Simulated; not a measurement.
# O8Nb2Sc2, r2SCAN: a self-consistent calculation at fixed positions

Program: an electronic-structure code (development build), plane waves with its own PAW datasets. The cell is a known structure type with other elements put in, at an estimated volume. It was generated, and needn't be a real material.

## Input

Lengths are in Å, energies in eV and positions fractional. Keys for the starting density, mixing and convergence are left out.

```yaml
crystal:
  lattice:
    - [-0.348039, 0.0, 4.903353]
    - [5.257157, 0.0, 0.0]
    - [2.454559, 5.443245, 2.451676]
  atoms:
    - { symbol: O, position: [0.2738, 0.9335, 0.4178] }
    - { symbol: O, position: [0.8084, 0.6487, 0.4178] }
    - { symbol: O, position: [0.7262, 0.0665, 0.5822] }
    - { symbol: O, position: [0.1916, 0.3513, 0.5822] }
    - { symbol: Nb, position: [0.1453, 0.8953, 0.2094] }
    - { symbol: Nb, position: [0.8547, 0.1047, 0.7906] }
    - { symbol: Sc, position: [0.6196, 0.3696, 0.2608] }
    - { symbol: Sc, position: [0.3804, 0.6304, 0.7392] }
    - { symbol: O, position: [0.0119, 0.1887, 0.0756] }
    - { symbol: O, position: [0.4125, 0.7357, 0.0756] }
    - { symbol: O, position: [0.9881, 0.8113, 0.9244] }
    - { symbol: O, position: [0.5875, 0.2643, 0.9244] }
kpoints:
  mp_grid: { grid: [4, 4, 4], shift: [0.0, 0.0, 0.5] }
magnetization:
  spin_polarized: false
scf:
  occupations: { method: fermi_dirac }
  lower_state_search: "off"
hamiltonian:
  pseudopotentials: { kind: paw }
  xc: r2scan
basis:
  ecutwfc: 500
```

## Result

- Free energy: -17971.6063 eV per cell, -1497.6339 eV per atom (its zero depends on the PAW datasets)
- Energy extrapolated to zero smearing: -17971.6063 eV per cell
- Valence electrons: 96
- k-points at the start of the run: 22
- Spin: not polarised

Electrons near each atom are the smooth valence density's integral over a sphere (radii in Å: O 0.95, Nb 1.40, Sc 1.40). The spheres may overlap, only waves up to 11 Å⁻¹ are summed, and the values aren't ionic charges.

| Atom | Electrons |
|---|---|
| O 1 | 5.88 |
| O 2 | 5.88 |
| O 3 | 5.88 |
| O 4 | 5.88 |
| Nb 5 | 13.67 |
| Nb 6 | 13.67 |
| Sc 7 | 9.20 |
| Sc 8 | 9.20 |
| O 9 | 5.91 |
| O 10 | 5.91 |
| O 11 | 5.91 |
| O 12 | 5.91 |

Long-wave Fourier components of the smooth valence density, as the integral over the cell of the density times exp(-iG·r), in electrons:

| h k l | d, Å | Re | Im |
|---|---|---|---|
| 0 0 1 | 5.443 | 4.29 | 0.00 |
| 0 1 0 | 4.724 | 10.4 | 0.00 |
| 0 1 1 | 4.724 | 10.4 | 0.00 |
| 1 0 0 | 4.471 | 3.36 | 0.00 |
| 1 0 1 | 4.471 | -3.36 | 0.00 |
| 1 -1 1 | 3.069 | -25.8 | 0.00 |
| 1 -1 -1 | 3.069 | 25.8 | 0.00 |
| 0 1 2 | 2.984 | -1.72 | 0.00 |
| 0 1 -1 | 2.984 | -1.72 | 0.00 |
| 1 1 0 | 2.921 | 26.4 | 0.00 |
| 1 1 2 | 2.921 | -26.4 | 0.00 |
| 1 0 -1 | 2.917 | 6.52 | 0.00 |
| 1 0 2 | 2.917 | -6.52 | 0.00 |
| 0 0 2 | 2.722 | -3.17 | 0.00 |

This state isn't known to be the ground state.
